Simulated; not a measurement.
# Os8Gd4, PBE +U: a self-consistent calculation at fixed positions

Program: an electronic-structure code (development build), plane waves with its own PAW datasets. The cell matches entry 2310174 of the Crystallography Open Database, at 0.997 times its volume per atom.

## Input

Lengths are in Å, energies in eV and positions fractional. Keys for the starting density, mixing and convergence are left out.

```yaml
crystal:
  lattice:
    - [5.31401705, 0.0, 0.0]
    - [-2.65700852, 4.60207464, 0.0]
    - [0.0, 0.0, 8.82972037]
  atoms:
    - { symbol: Os, position: [0.0, 0.0, 0.0] }
    - { symbol: Os, position: [0.0, 0.0, 0.5] }
    - { symbol: Os, position: [0.833, 0.666, 0.25] }
    - { symbol: Os, position: [0.167, 0.833, 0.75] }
    - { symbol: Os, position: [0.334, 0.167, 0.25] }
    - { symbol: Os, position: [0.167, 0.334, 0.75] }
    - { symbol: Os, position: [0.833, 0.167, 0.25] }
    - { symbol: Os, position: [0.666, 0.833, 0.75] }
    - { symbol: Gd, position: [0.3333, 0.6667, 0.063] }
    - { symbol: Gd, position: [0.6666, 0.3333, 0.563] }
    - { symbol: Gd, position: [0.3333, 0.6667, 0.437] }
    - { symbol: Gd, position: [0.6667, 0.3334, 0.937] }
  symmetry: { detect: false, time_reversal: true }
kpoints:
  mp_grid: { grid: [4, 4, 2], shift: [0.0, 0.0, 0.5] }
magnetization:
  spin_polarized: true
scf:
  occupations: { method: fermi_dirac }
  lower_state_search: "off"
hamiltonian:
  pseudopotentials: { kind: paw }
  xc: pbe
  hubbard:
    projectors: all-electron-ortho-atomic
    sites:
      - { species: Gd, l: f, u: 7.7, j: 0.58 }
      - { species: Os, l: d, u: 1.88, j: 0.74 }
basis:
  ecutwfc: 420
```

## Result

- Free energy: -128397.2590 eV per cell, -10699.7716 eV per atom (its zero depends on the PAW datasets)
- Energy extrapolated to zero smearing: -128397.0370 eV per cell
- Valence electrons: 200
- k-points at the start of the run: 16
- Spin: collinear
- Total spin moment of the cell: about -27.1 μB

Electrons near each atom are the smooth valence density's integral over a sphere (radii in Å: Os 1.40, Gd 1.40). The spheres may overlap, only waves up to 11 Å⁻¹ are summed, and the values aren't ionic charges. The spin moments are the program's own, from other spheres that don't overlap.

| Atom | Electrons | Spin moment, μB |
|---|---|---|
| Os 1 | 15.01 | 0.16 |
| Os 2 | 15.01 | 0.16 |
| Os 3 | 15.02 | 0.24 |
| Os 4 | 15.02 | 0.24 |
| Os 5 | 15.02 | 0.24 |
| Os 6 | 15.02 | 0.24 |
| Os 7 | 15.02 | 0.24 |
| Os 8 | 15.02 | 0.24 |
| Gd 9 | 15.86 | -7.12 |
| Gd 10 | 15.86 | -7.12 |
| Gd 11 | 15.86 | -7.12 |
| Gd 12 | 15.86 | -7.12 |

Long-wave Fourier components of the smooth valence density, as its integral over the cell times exp(-iG·r), in electrons:

| h k l | d, Å | Re | Im |
|---|---|---|---|
| 0 1 0 | 4.602 | 9.45 | 0.00 |
| 1 0 0 | 4.602 | 9.45 | 0.00 |
| 1 -1 0 | 4.602 | 9.45 | -0.01 |
| 0 0 2 | 4.415 | -10.6 | 0.00 |
| 0 1 1 | 4.081 | -2.91 | 0.00 |
| 0 1 -1 | 4.081 | 2.90 | 0.01 |
| 1 0 1 | 4.081 | 2.91 | 0.00 |
| 1 0 -1 | 4.081 | -2.90 | 0.01 |
| 1 -1 1 | 4.081 | -2.91 | 0.01 |
| 1 -1 -1 | 4.081 | 2.91 | -0.01 |
| 0 1 2 | 3.186 | -5.46 | 0.00 |
| 0 1 -2 | 3.186 | -5.45 | 0.01 |
| 1 0 2 | 3.186 | -5.46 | 0.00 |
| 1 0 -2 | 3.186 | -5.45 | -0.01 |

This state isn't known to be the ground state.
